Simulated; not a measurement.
# Fe3Sn3Ti3La2Cu2Si2, PBE: a self-consistent calculation at fixed positions

Program: an electronic-structure code (development build), plane waves with its own PAW datasets. The cell is a stack of two films. It was generated, and needn't be a real material.

## Input

Lengths are in Å, energies in eV and positions fractional. Keys for the starting density, mixing and convergence are left out.

```yaml
crystal:
  lattice:
    - [4.508292, 0.030498, -0.03434]
    - [-2.227734, 3.786485, 0.112624]
    - [-0.155638, 0.499557, 20.296511]
  atoms:
    - { symbol: Fe, position: [0.567705, 0.885118, 0.050481] }
    - { symbol: Fe, position: [0.912778, 0.550334, 0.240392] }
    - { symbol: Fe, position: [0.25589, 0.223806, 0.434606] }
    - { symbol: Sn, position: [0.25653, 0.215876, 0.147435] }
    - { symbol: Sn, position: [0.596364, 0.909715, 0.338342] }
    - { symbol: Sn, position: [0.908333, 0.554814, 0.532612] }
    - { symbol: Ti, position: [0.91708, 0.553141, 0.097441] }
    - { symbol: Ti, position: [0.25908, 0.237467, 0.28923] }
    - { symbol: Ti, position: [0.604832, 0.915709, 0.483701] }
    - { symbol: La, position: [0.750474, 0.400263, 0.941452] }
    - { symbol: La, position: [0.768233, 0.419771, 0.74557] }
    - { symbol: Cu, position: [0.08362, 0.078617, 0.649594] }
    - { symbol: Cu, position: [0.434225, 0.77026, 0.846778] }
    - { symbol: Si, position: [0.110298, 0.087278, 0.844865] }
    - { symbol: Si, position: [0.43092, 0.758218, 0.648601] }
kpoints:
  mp_grid: { grid: [5, 5, 1], shift: [0.5, 0.0, 0.5] }
magnetization:
  spin_polarized: false
scf:
  occupations: { method: fermi_dirac }
  lower_state_search: "off"
hamiltonian:
  pseudopotentials: { kind: paw }
  xc: pbe
basis:
  ecutwfc: 420
```

## Result

- Free energy: -66031.2439 eV per cell, -4402.0829 eV per atom (its zero depends on the PAW datasets)
- Energy extrapolated to zero smearing: -66030.9672 eV per cell
- Valence electrons: 194
- k-points at the start of the run: 13
- Spin: not polarised

Electrons near each atom are the smooth valence density's integral over a sphere (radii in Å: Fe 1.40, Sn 1.40, Ti 1.40, La 1.40, Cu 1.40, Si 1.40). The spheres may overlap, only waves up to 11 Å⁻¹ are summed, and the values aren't ionic charges.

| Atom | Electrons |
|---|---|
| Fe 1 | 15.34 |
| Fe 2 | 15.27 |
| Fe 3 | 15.25 |
| Sn 4 | 12.30 |
| Sn 5 | 12.30 |
| Sn 6 | 12.25 |
| Ti 7 | 10.81 |
| Ti 8 | 10.82 |
| Ti 9 | 10.79 |
| La 10 | 8.21 |
| La 11 | 8.17 |
| Cu 12 | 18.39 |
| Cu 13 | 18.49 |
| Si 14 | 3.26 |
| Si 15 | 3.11 |

Long-wave Fourier components of the smooth valence density, as its integral over the cell times exp(-iG·r), in electrons:

| h k l | d, Å | Re | Im |
|---|---|---|---|
| 0 0 1 | 20.276 | -6.77 | -14.9 |
| 0 0 2 | 10.138 | -1.80 | -3.10 |
| 0 0 3 | 6.759 | -9.90 | -4.65 |
| 0 0 4 | 5.069 | -7.96 | -11.2 |
| 0 0 5 | 4.055 | -25.0 | -42.0 |
| 1 0 0 | 3.901 | -1.66 | -3.82 |
| 1 -1 0 | 3.852 | 0.54 | 3.82 |
| 1 0 1 | 3.839 | -16.3 | 7.83 |
| 1 0 -1 | 3.822 | -15.5 | 11.3 |
| 1 -1 -1 | 3.812 | -13.1 | 6.94 |
| 0 1 0 | 3.798 | 9.09 | 0.51 |
| 0 1 1 | 3.767 | -24.0 | 26.3 |
| 1 -1 1 | 3.758 | -32.2 | 1.93 |
| 0 1 -1 | 3.700 | 0.12 | 8.19 |

This state isn't known to be the ground state.
